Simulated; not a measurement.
# La4S8Cu4, a composed functional: a self-consistent calculation at fixed positions

Program: an electronic-structure code (development build), plane waves with its own PAW datasets. The cell is a slab in vacuum. It was generated, and needn't be a real material.

## Input

Lengths are in Å, energies in eV and positions fractional. Keys for the starting density, mixing and convergence are left out.

```yaml
crystal:
  lattice:
    - [6.62331, 0.0, 0.0]
    - [-0.998461, -6.843497, 0.0]
    - [0.0, 0.0, 20.515313]
  atoms:
    - { symbol: La, position: [0.78004, 0.172447, 0.254154] }
    - { symbol: La, position: [0.177118, 0.305255, 0.073303] }
    - { symbol: La, position: [0.203358, 0.805789, 0.218173] }
    - { symbol: La, position: [0.798095, 0.67916, 0.048175] }
    - { symbol: S, position: [0.435774, 0.730579, 0.110912] }
    - { symbol: S, position: [0.561873, 0.777839, 0.276912] }
    - { symbol: S, position: [0.592852, 0.289403, 0.036647] }
    - { symbol: S, position: [0.400778, 0.218363, 0.186006] }
    - { symbol: Cu, position: [0.415219, 0.436753, 0.28248], spin: 1.0 }
    - { symbol: Cu, position: [0.559013, 0.074724, 0.115548], spin: 1.0 }
    - { symbol: Cu, position: [0.560822, 0.531452, 0.176342], spin: 1.0 }
    - { symbol: Cu, position: [0.379542, 0.898443, 0.012428], spin: 1.0 }
    - { symbol: S, position: [0.032961, 0.453443, 0.301445] }
    - { symbol: S, position: [0.913509, 0.001287, 0.143041] }
    - { symbol: S, position: [0.890594, 0.506143, 0.165966] }
    - { symbol: S, position: [0.058318, 0.98981, 0.338708] }
kpoints:
  mp_grid: { grid: [3, 3, 1], shift: [0.5, 0.5, 0.0] }
magnetization:
  spin_polarized: true
scf:
  occupations: { method: gaussian, width: 0.0454 }
hamiltonian:
  pseudopotentials: { kind: paw }
  xc: { exchange: { rpw86: 0.42, slater: 0.58 }, correlation: lyp }
basis:
  ecutwfc: 420
```

## Result

- Free energy: -57891.1931 eV per cell, -3618.1996 eV per atom (its zero depends on the PAW datasets)
- Energy extrapolated to zero smearing: -57891.1918 eV per cell
- Valence electrons: 168
- k-points at the start of the run: 5
- Spin: collinear
- Total spin moment of the cell: about 2.0 μB

Electrons near each atom are the smooth valence density's integral over a sphere (radii in Å: La 1.40, S 1.32, Cu 1.40). The spheres may overlap, only waves up to 11 Å⁻¹ are summed, and the values aren't ionic charges. The spin moments are the program's own, from other spheres that don't overlap.

| Atom | Electrons | Spin moment, μB |
|---|---|---|
| La 1 | 8.29 | 0.00 |
| La 2 | 8.12 | 0.04 |
| La 3 | 8.22 | 0.01 |
| La 4 | 8.20 | 0.04 |
| S 5 | 5.54 | 0.05 |
| S 6 | 5.27 | 0.08 |
| S 7 | 5.35 | 0.03 |
| S 8 | 5.59 | 0.01 |
| Cu 9 | 18.32 | 0.03 |
| Cu 10 | 18.99 | 0.01 |
| Cu 11 | 18.97 | 0.04 |
| Cu 12 | 18.22 | 0.09 |
| S 13 | 5.24 | 0.22 |
| S 14 | 5.40 | 0.01 |
| S 15 | 5.43 | 0.02 |
| S 16 | 5.01 | 0.57 |

Long-wave Fourier components of the smooth valence density, as its integral over the cell times exp(-iG·r), in electrons:

| h k l | d, Å | Re | Im |
|---|---|---|---|
| 0 0 1 | 20.515 | 72.2 | -115 |
| 0 0 2 | 10.258 | -26.7 | -57.5 |
| 0 1 0 | 6.843 | -2.92 | -1.45 |
| 0 0 3 | 6.838 | 1.07 | -1.96 |
| 1 0 0 | 6.554 | -50.8 | -4.78 |
| 0 1 1 | 6.492 | 6.76 | 21.1 |
| 0 1 -1 | 6.492 | 21.6 | -9.22 |
| 1 0 1 | 6.243 | -30.8 | 32.7 |
| 1 0 -1 | 6.243 | -32.2 | -31.1 |
| 0 1 2 | 5.693 | 29.3 | 5.85 |
| 0 1 -2 | 5.693 | 31.6 | 16.5 |
| 1 0 2 | 5.523 | 15.8 | 23.2 |
| 1 0 -2 | 5.523 | -9.37 | -31.3 |
| 0 0 4 | 5.129 | 13.4 | -20.3 |

This state isn't known to be the ground state.
